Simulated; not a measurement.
# Pd4Sb4Se4, PBE: a self-consistent calculation at fixed positions

Program: an electronic-structure code (development build), plane waves with its own PAW datasets. The cell is disordered. It was generated, and needn't be a real material.

## Input

Lengths are in Å, energies in eV and positions fractional. Keys for the starting density, mixing and convergence are left out.

```yaml
crystal:
  lattice:
    - [7.101986, -0.33188, 0.631674]
    - [1.153703, 5.812321, 0.048455]
    - [-0.790014, 1.354447, 6.085403]
  atoms:
    - { symbol: Pd, position: [0.469014, 0.300604, 0.400913] }
    - { symbol: Pd, position: [0.343823, 0.739599, 0.102857] }
    - { symbol: Pd, position: [0.857726, 0.548602, 0.729629] }
    - { symbol: Pd, position: [0.551253, 0.067855, 0.855008] }
    - { symbol: Sb, position: [0.677198, 0.82301, 0.327918] }
    - { symbol: Sb, position: [0.942178, 0.864109, 0.001844] }
    - { symbol: Sb, position: [0.771377, 0.289146, 0.121907] }
    - { symbol: Sb, position: [0.855391, 0.111139, 0.570346] }
    - { symbol: Se, position: [0.160036, 0.285465, 0.122123] }
    - { symbol: Se, position: [0.186452, 0.261915, 0.675455] }
    - { symbol: Se, position: [0.0886, 0.686159, 0.418184] }
    - { symbol: Se, position: [0.365026, 0.868812, 0.566669] }
kpoints:
  mp_grid: { grid: [3, 3, 3], shift: [0.5, 0.5, 0.0] }
magnetization:
  spin_polarized: false
scf:
  occupations: { method: fermi_dirac }
  lower_state_search: "off"
hamiltonian:
  pseudopotentials: { kind: paw }
  xc: pbe
basis:
  ecutwfc: 420
```

## Result

- Free energy: -75702.4368 eV per cell, -6308.5364 eV per atom (its zero depends on the PAW datasets)
- Energy extrapolated to zero smearing: -75702.3332 eV per cell
- Valence electrons: 196
- k-points at the start of the run: 14
- Spin: not polarised

Electrons near each atom are the smooth valence density's integral over a sphere (radii in Å: Pd 1.40, Sb 1.40, Se 1.40). The spheres may overlap, only waves up to 11 Å⁻¹ are summed, and the values aren't ionic charges.

| Atom | Electrons |
|---|---|
| Pd 1 | 17.18 |
| Pd 2 | 17.10 |
| Pd 3 | 17.22 |
| Pd 4 | 17.20 |
| Sb 5 | 13.12 |
| Sb 6 | 13.17 |
| Sb 7 | 13.15 |
| Sb 8 | 13.18 |
| Se 9 | 14.80 |
| Se 10 | 14.92 |
| Se 11 | 15.01 |
| Se 12 | 14.91 |

Long-wave Fourier components of the smooth valence density, as its integral over the cell times exp(-iG·r), in electrons:

| h k l | d, Å | Re | Im |
|---|---|---|---|
| 1 0 0 | 7.035 | 2.12 | -3.26 |
| 0 0 1 | 6.144 | -9.63 | -3.71 |
| 0 1 0 | 5.736 | 13.7 | -5.04 |
| 1 1 0 | 4.846 | -15.9 | 9.52 |
| 1 0 -1 | 4.825 | 11.8 | -2.71 |
| 0 1 1 | 4.700 | 13.5 | 6.93 |
| 1 0 1 | 4.453 | -2.97 | 13.9 |
| 1 -1 0 | 4.130 | -21.2 | 2.14 |
| 1 1 1 | 4.042 | 16.2 | -29.2 |
| 0 1 -1 | 3.821 | -7.14 | -9.37 |
| 1 -1 -1 | 3.786 | -12.6 | 16.1 |
| 1 1 -1 | 3.605 | -8.14 | 17.2 |
| 2 0 0 | 3.518 | -5.52 | 14.7 |
| 2 1 0 | 3.241 | -11.0 | 7.38 |

This state isn't known to be the ground state.
